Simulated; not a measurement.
# PdK2C2O6, r2SCAN: a self-consistent calculation at fixed positions

Program: an electronic-structure code (development build), plane waves with its own PAW datasets. The cell is a known structure type with other elements put in, at an estimated volume. It was generated, and needn't be a real material.

## Input

Lengths are in Å, energies in eV and positions fractional. Keys for the starting density, mixing and convergence are left out.

```yaml
crystal:
  lattice:
    - [2.63189266, 4.55856642, 0.0]
    - [-2.63189266, 4.55856642, 0.0]
    - [0.0, -3.03904361, 5.9095295]
  atoms:
    - { symbol: Pd, position: [0.0, 0.0, 0.0] }
    - { symbol: K, position: [0.213, 0.213, 0.639] }
    - { symbol: K, position: [0.787, 0.787, 0.361] }
    - { symbol: C, position: [0.586, 0.586, 0.758] }
    - { symbol: C, position: [0.414, 0.414, 0.242] }
    - { symbol: O, position: [0.724, 0.31, 0.758] }
    - { symbol: O, position: [0.724, 0.724, 0.758] }
    - { symbol: O, position: [0.31, 0.724, 0.758] }
    - { symbol: O, position: [0.276, 0.69, 0.242] }
    - { symbol: O, position: [0.69, 0.276, 0.242] }
    - { symbol: O, position: [0.276, 0.276, 0.242] }
kpoints:
  mp_grid: { grid: [4, 4, 3], shift: [0.0, 0.0, 0.5] }
magnetization:
  spin_polarized: false
scf:
  occupations: { method: fermi_dirac }
  lower_state_search: "off"
hamiltonian:
  pseudopotentials: { kind: paw }
  xc: r2scan
basis:
  ecutwfc: 500
```

## Result

- Free energy: -13985.0664 eV per cell, -1271.3697 eV per atom (its zero depends on the PAW datasets)
- Energy extrapolated to zero smearing: -13985.0041 eV per cell
- Valence electrons: 80
- k-points at the start of the run: 17
- Spin: not polarised

Electrons near each atom are the smooth valence density's integral over a sphere (radii in Å: Pd 1.40, K 1.40, C 1.06, O 0.95). The spheres may overlap, only waves up to 11 Å⁻¹ are summed, and the values aren't ionic charges.

| Atom | Electrons |
|---|---|
| Pd 1 | 16.84 |
| K 2 | 7.88 |
| K 3 | 7.88 |
| C 4 | 6.31 |
| C 5 | 6.31 |
| O 6 | 6.01 |
| O 7 | 6.01 |
| O 8 | 6.01 |
| O 9 | 6.01 |
| O 10 | 6.01 |
| O 11 | 6.01 |

Long-wave Fourier components of the smooth valence density, as its integral over the cell times exp(-iG·r), in electrons:

| h k l | d, Å | Re | Im |
|---|---|---|---|
| 0 0 1 | 5.910 | 8.16 | 0.00 |
| 1 0 0 | 4.415 | 5.33 | 0.00 |
| 0 1 0 | 4.415 | 5.33 | 0.00 |
| 1 1 -1 | 4.415 | 5.33 | 0.00 |
| 1 0 -1 | 4.054 | 15.4 | 0.00 |
| 0 1 -1 | 4.054 | 15.4 | 0.00 |
| 1 1 0 | 4.054 | 15.4 | 0.00 |
| 1 0 1 | 3.178 | 6.04 | 0.00 |
| 1 1 -2 | 3.178 | 6.04 | 0.00 |
| 0 1 1 | 3.178 | 6.04 | 0.00 |
| 0 0 2 | 2.955 | -21.1 | 0.00 |
| 0 1 -2 | 2.799 | 29.8 | 0.00 |
| 1 0 -2 | 2.799 | 29.8 | 0.00 |
| 1 1 1 | 2.799 | 29.8 | 0.00 |

This state isn't known to be the ground state.
